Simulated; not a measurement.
# Sb3Ti2Ag, r2SCAN with spin-orbit coupling: a self-consistent calculation at fixed positions

Program: an electronic-structure code (development build), plane waves with its own PAW datasets. The cell is a known structure type with other elements put in, then strained and with its atoms displaced. It was generated, and needn't be a real material.

## Input

Lengths are in Å, energies in eV and positions fractional. Keys for the starting density, mixing and convergence are left out.

```yaml
crystal:
  lattice:
    - [3.956178, 0.049752, -0.034018]
    - [0.049752, 3.973905, -0.003225]
    - [-0.074946, -0.007105, 8.741743]
  atoms:
    - { symbol: Sb, position: [0.946851, 0.495989, 0.409672] }
    - { symbol: Sb, position: [0.481353, 0.992231, 0.588614] }
    - { symbol: Ti, position: [0.027908, 0.557664, 0.73013], spin: 1, spin_axis: [-0.00857, -0.00081, 0.99996] }
    - { symbol: Ti, position: [0.460056, 0.941976, 0.28381], spin: -1, spin_axis: [-0.00857, -0.00081, 0.99996] }
    - { symbol: Sb, position: [0.441275, 0.500721, 0.991766] }
    - { symbol: Ag, position: [0.014803, 0.980766, 0.999805] }
kpoints:
  mp_grid: { grid: [5, 5, 2], shift: [0.5, 0.0, 0.5] }
magnetization:
  noncollinear: true
  spin_orbit: true
scf:
  occupations: { method: fermi_dirac }
hamiltonian:
  pseudopotentials: { kind: paw_fr }
  xc: r2scan
basis:
  ecutwfc: 500
```

## Result

- Free energy: -32068.7344 eV per cell, -5344.7891 eV per atom (its zero depends on the PAW datasets)
- Energy extrapolated to zero smearing: -32068.6618 eV per cell
- Valence electrons: 88
- k-points at the start of the run: 50
- Spin: spinor wavefunctions
- Total spin moment of the cell: about (0.0, 0.0, -1.0) μB

Electrons near each atom are the smooth valence density's integral over a sphere (radii in Å: Sb 1.40, Ti 1.40, Ag 1.40). The spheres may overlap, only waves up to 11 Å⁻¹ are summed, and the values aren't ionic charges. The spin moments are the program's own, under a smooth weight round each atom that overlaps its neighbours', so an atom can show some of a neighbour's spin and they needn't add up to the total.

| Atom | Electrons | Spin moment (x, y, z), μB |
|---|---|---|
| Sb 1 | 13.20 | 0.00, 0.00, 0.02 |
| Sb 2 | 13.22 | 0.00, 0.00, 0.01 |
| Ti 3 | 10.65 | 0.00, 0.00, -0.31 |
| Ti 4 | 10.65 | 0.00, 0.00, -0.41 |
| Sb 5 | 13.24 | 0.00, 0.00, 0.01 |
| Ag 6 | 18.22 | 0.00, 0.00, -0.02 |

Long-wave Fourier components of the smooth valence density, as its integral over the cell times exp(-iG·r), in electrons:

| h k l | d, Å | Re | Im |
|---|---|---|---|
| 0 0 1 | 8.741 | 4.58 | 0.78 |
| 0 0 2 | 4.370 | 19.4 | 2.86 |
| 0 1 0 | 3.973 | 3.90 | 8.37 |
| 1 0 0 | 3.955 | 4.31 | -6.73 |
| 1 0 -1 | 3.627 | 3.68 | -11.0 |
| 0 1 -1 | 3.619 | 3.56 | 5.32 |
| 0 1 1 | 3.615 | 2.72 | -4.22 |
| 1 0 1 | 3.580 | 7.84 | -1.40 |
| 1 0 -2 | 2.958 | 6.19 | -10.6 |
| 0 1 -2 | 2.942 | 4.09 | 9.01 |
| 0 1 2 | 2.938 | 4.39 | -15.3 |
| 0 0 3 | 2.914 | 29.8 | 0.50 |
| 1 0 2 | 2.908 | 0.69 | 8.95 |
| 1 1 0 | 2.839 | -7.85 | -1.47 |

This state isn't known to be the ground state.
